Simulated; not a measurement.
# N6Nd3Li6, r2SCAN: a self-consistent calculation at fixed positions

Program: an electronic-structure code (development build), plane waves with its own PAW datasets. The cell is a known structure type with other elements put in, at an estimated volume. It was generated, and needn't be a real material.

## Input

Lengths are in Å, energies in eV and positions fractional. Keys for the starting density, mixing and convergence are left out.

```yaml
crystal:
  lattice:
    - [3.149321, 5.454784, 0.0]
    - [-3.149321, 5.454784, 0.0]
    - [0.0, 0.0, 5.460858]
  atoms:
    - { symbol: "N", position: [0.34, 0.67, 0.27] }
    - { symbol: "N", position: [0.99, 0.34, 0.27] }
    - { symbol: "N", position: [0.67, 0.99, 0.27] }
    - { symbol: "N", position: [0.66, 0.33, 0.73] }
    - { symbol: "N", position: [0.01, 0.66, 0.73] }
    - { symbol: "N", position: [0.33, 0.01, 0.73] }
    - { symbol: Nd, position: [0.0, 0.0, 0.0], spin: 3.0 }
    - { symbol: Nd, position: [0.3333, 0.3334, 0.02], spin: 3.0 }
    - { symbol: Nd, position: [0.6667, 0.6666, 0.98], spin: 3.0 }
    - { symbol: Li, position: [0.35, 0.68, 0.63] }
    - { symbol: Li, position: [0.97, 0.35, 0.63] }
    - { symbol: Li, position: [0.68, 0.97, 0.63] }
    - { symbol: Li, position: [0.65, 0.32, 0.37] }
    - { symbol: Li, position: [0.03, 0.65, 0.37] }
    - { symbol: Li, position: [0.32, 0.03, 0.37] }
kpoints:
  mp_grid: { grid: [4, 4, 4], shift: [0.0, 0.0, 0.0] }
magnetization:
  spin_polarized: true
scf:
  occupations: { method: cold, width: 0.0136 }
hamiltonian:
  pseudopotentials: { kind: paw }
  xc: r2scan
basis:
  ecutwfc: 500
```

## Result

- Free energy: -25585.6393 eV per cell, -1705.7093 eV per atom (its zero depends on the PAW datasets)
- Energy extrapolated to zero smearing: -25585.6394 eV per cell
- Valence electrons: 90
- k-points at the start of the run: 36
- Spin: collinear
- Total spin moment of the cell: about 6.0 μB

Electrons near each atom are the smooth valence density's integral over a sphere (radii in Å: N 1.02, Nd 1.40, Li 1.40). The spheres may overlap, only waves up to 11 Å⁻¹ are summed, and the values aren't ionic charges. The spin moments are the program's own, from other spheres that don't overlap.

| Atom | Electrons | Spin moment, μB |
|---|---|---|
| N 1 | 4.72 | -0.40 |
| N 2 | 4.71 | -0.41 |
| N 3 | 4.71 | -0.42 |
| N 4 | 4.72 | -0.40 |
| N 5 | 4.71 | -0.41 |
| N 6 | 4.71 | -0.42 |
| Nd 7 | 11.53 | 2.85 |
| Nd 8 | 11.56 | 2.84 |
| Nd 9 | 11.56 | 2.84 |
| Li 10 | 3.43 | -0.01 |
| Li 11 | 3.43 | -0.01 |
| Li 12 | 3.43 | -0.01 |
| Li 13 | 3.43 | -0.01 |
| Li 14 | 3.43 | -0.01 |
| Li 15 | 3.43 | -0.01 |

Long-wave Fourier components of the smooth valence density, as its integral over the cell times exp(-iG·r), in electrons:

| h k l | d, Å | Re | Im |
|---|---|---|---|
| 0 0 1 | 5.461 | 18.2 | 0.00 |
| 1 1 0 | 5.455 | -0.32 | 0.00 |
| 0 1 0 | 5.455 | -0.37 | 0.00 |
| 1 0 0 | 5.455 | -0.33 | 0.00 |
| 1 1 1 | 3.859 | 2.09 | 0.00 |
| 1 1 -1 | 3.859 | -1.76 | 0.00 |
| 0 1 1 | 3.859 | -1.76 | 0.00 |
| 0 1 -1 | 3.859 | 2.10 | 0.00 |
| 1 0 1 | 3.859 | -1.77 | 0.00 |
| 1 0 -1 | 3.859 | 2.11 | 0.00 |
| 1 2 0 | 3.149 | 4.13 | 0.00 |
| 2 1 0 | 3.149 | 4.18 | 0.00 |
| 1 -1 0 | 3.149 | 4.18 | 0.00 |
| 0 0 2 | 2.730 | -2.39 | 0.00 |

This state isn't known to be the ground state. An open f shell has many self-consistent states, and a run often ends in a higher one.
